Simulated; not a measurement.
# Mn2P2, PBE +U: a self-consistent calculation at fixed positions

Program: an electronic-structure code (development build), plane waves with its own PAW datasets. The cell is a known structure type with other elements put in, at an estimated volume. It was generated, and needn't be a real material.

## Input

Lengths are in Å, energies in eV and positions fractional. Keys for the starting density, mixing and convergence are left out.

```yaml
crystal:
  lattice:
    - [5.14404791, 2.57202395, 2.57202395]
    - [2.57202395, 5.14404791, 2.57202395]
    - [2.57202395, 2.57202395, 5.14404791]
  atoms:
    - { symbol: Mn, position: [0.0, 0.0, 0.0], spin: 0.21 }
    - { symbol: Mn, position: [0.5, 0.5, 0.5], spin: -3.36 }
    - { symbol: P, position: [0.25, 0.25, 0.25], spin: 0.6 }
    - { symbol: P, position: [0.75, 0.75, 0.75], spin: 0.6 }
kpoints:
  mp_grid: { grid: [6, 6, 6], shift: [0.0, 0.0, 0.0] }
magnetization:
  spin_polarized: true
scf:
  occupations: { method: fermi_dirac, width: 0.0391 }
hamiltonian:
  pseudopotentials: { kind: paw }
  xc: pbe
  hubbard:
    projectors: all-electron-ortho-atomic
    sites: [{ species: Mn, l: d, u_eff: 2.39 }]
basis:
  ecutwfc: 420
```

## Result

- Free energy: -9307.6401 eV per cell, -2326.9100 eV per atom (its zero depends on the PAW datasets)
- Valence electrons: 40
- Spin: collinear
- Total spin moment of the cell: about -8.0 μB

Electrons near each atom are the smooth valence density's integral over a sphere (radii in Å: Mn 1.40, P 1.39). The spheres may overlap, only waves up to 11 Å⁻¹ are summed, and the values aren't ionic charges. The spin moments are the program's own, from other spheres that don't overlap.

| Atom | Electrons | Spin moment, μB |
|---|---|---|
| Mn 1 | 14.12 | -4.02 |
| Mn 2 | 14.12 | -4.02 |
| P 3 | 4.57 | 0.22 |
| P 4 | 4.57 | 0.22 |

Long-wave Fourier components of the smooth valence density, as the integral over the cell of the density times exp(-iG·r), in electrons:

| h k l | d, Å | Re | Im |
|---|---|---|---|
| 0 1 1 | 2.970 | 17.0 | 0.00 |
| 1 0 1 | 2.970 | 17.0 | 0.00 |
| 1 1 0 | 2.970 | 17.0 | 0.00 |
| 2 2 2 | 2.970 | 17.0 | 0.00 |
| 1 1 2 | 2.572 | 20.9 | 0.00 |
| 1 2 1 | 2.572 | 20.9 | 0.00 |
| 2 1 1 | 2.572 | 20.9 | 0.00 |
| 0 1 -1 | 1.819 | 13.7 | 0.00 |
| 1 0 -1 | 1.819 | 13.7 | 0.00 |
| 1 -1 0 | 1.819 | 13.7 | 0.00 |
| 3 2 3 | 1.819 | 13.7 | 0.00 |
| 3 3 2 | 1.819 | 13.7 | 0.00 |
| 2 3 3 | 1.819 | 13.7 | 0.00 |
| 0 0 2 | 1.551 | 11.4 | 0.00 |

This state isn't known to be the ground state.
